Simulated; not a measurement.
# F6CdRh, a composed functional: a self-consistent calculation at fixed positions

Program: an electronic-structure code (development build), plane waves with its own PAW datasets. The cell is a known structure type with other elements put in, then strained and with its atoms displaced. It was generated, and needn't be a real material.

## Input

Lengths are in Å, energies in eV and positions fractional. Keys for the starting density, mixing and convergence are left out.

```yaml
crystal:
  lattice:
    - [5.029241, -0.03876, -0.069863]
    - [-2.548188, 4.450058, -0.2046]
    - [-2.591776, 1.235112, 4.900553]
  atoms:
    - { symbol: F, position: [0.253771, 0.12724, 0.717386] }
    - { symbol: F, position: [0.935446, 0.380876, 0.766621] }
    - { symbol: F, position: [0.538071, 0.782659, 0.752345] }
    - { symbol: F, position: [0.798779, 0.975398, 0.239328] }
    - { symbol: F, position: [0.085819, 0.65748, 0.241627] }
    - { symbol: F, position: [0.453477, 0.283742, 0.155754] }
    - { symbol: Cd, position: [0.473116, 0.4633, 0.48005] }
    - { symbol: Rh, position: [0.980334, 0.012412, 0.987775] }
kpoints:
  mp_grid: { grid: [5, 4, 4], shift: [0.5, 0.0, 0.0] }
magnetization:
  spin_polarized: false
scf:
  occupations: { method: cold, width: 0.0146 }
  lower_state_search: "off"
hamiltonian:
  pseudopotentials: { kind: paw }
  xc: { exchange: pbe, correlation: lda }
basis:
  ecutwfc: 420
```

## Result

- Free energy: -19664.9257 eV per cell, -2458.1157 eV per atom (its zero depends on the PAW datasets)
- Energy extrapolated to zero smearing: -19664.9257 eV per cell
- Valence electrons: 79
- k-points at the start of the run: 42
- Spin: not polarised

Electrons near each atom are the smooth valence density's integral over a sphere (radii in Å: F 0.96, Cd 1.40, Rh 1.40). The spheres may overlap, only waves up to 11 Å⁻¹ are summed, and the values aren't ionic charges.

| Atom | Electrons |
|---|---|
| F 1 | 6.73 |
| F 2 | 6.71 |
| F 3 | 6.64 |
| F 4 | 6.66 |
| F 5 | 6.68 |
| F 6 | 6.65 |
| Cd 7 | 18.67 |
| Rh 8 | 16.42 |

Long-wave Fourier components of the smooth valence density, as its integral over the cell times exp(-iG·r), in electrons:

| h k l | d, Å | Re | Im |
|---|---|---|---|
| 0 0 1 | 4.923 | 0.89 | -0.06 |
| 0 1 0 | 4.356 | -0.14 | -7.26 |
| 1 -1 -1 | 4.185 | 2.76 | 3.91 |
| 1 0 0 | 4.076 | -2.15 | -2.48 |
| 1 0 -1 | 3.871 | 21.8 | 4.73 |
| 1 -1 0 | 3.829 | 26.0 | 2.70 |
| 0 1 1 | 3.620 | 27.4 | 2.21 |
| 0 1 -1 | 2.993 | 18.8 | -1.83 |
| 1 -1 -2 | 2.790 | 30.5 | -2.95 |
| 1 0 1 | 2.710 | 22.2 | 3.90 |
| 1 -2 -1 | 2.558 | 6.30 | -6.56 |
| 1 0 -2 | 2.534 | -2.92 | -3.93 |
| 1 1 0 | 2.519 | 12.4 | 7.38 |
| 2 -1 -1 | 2.514 | 3.32 | 3.15 |

This state isn't known to be the ground state.
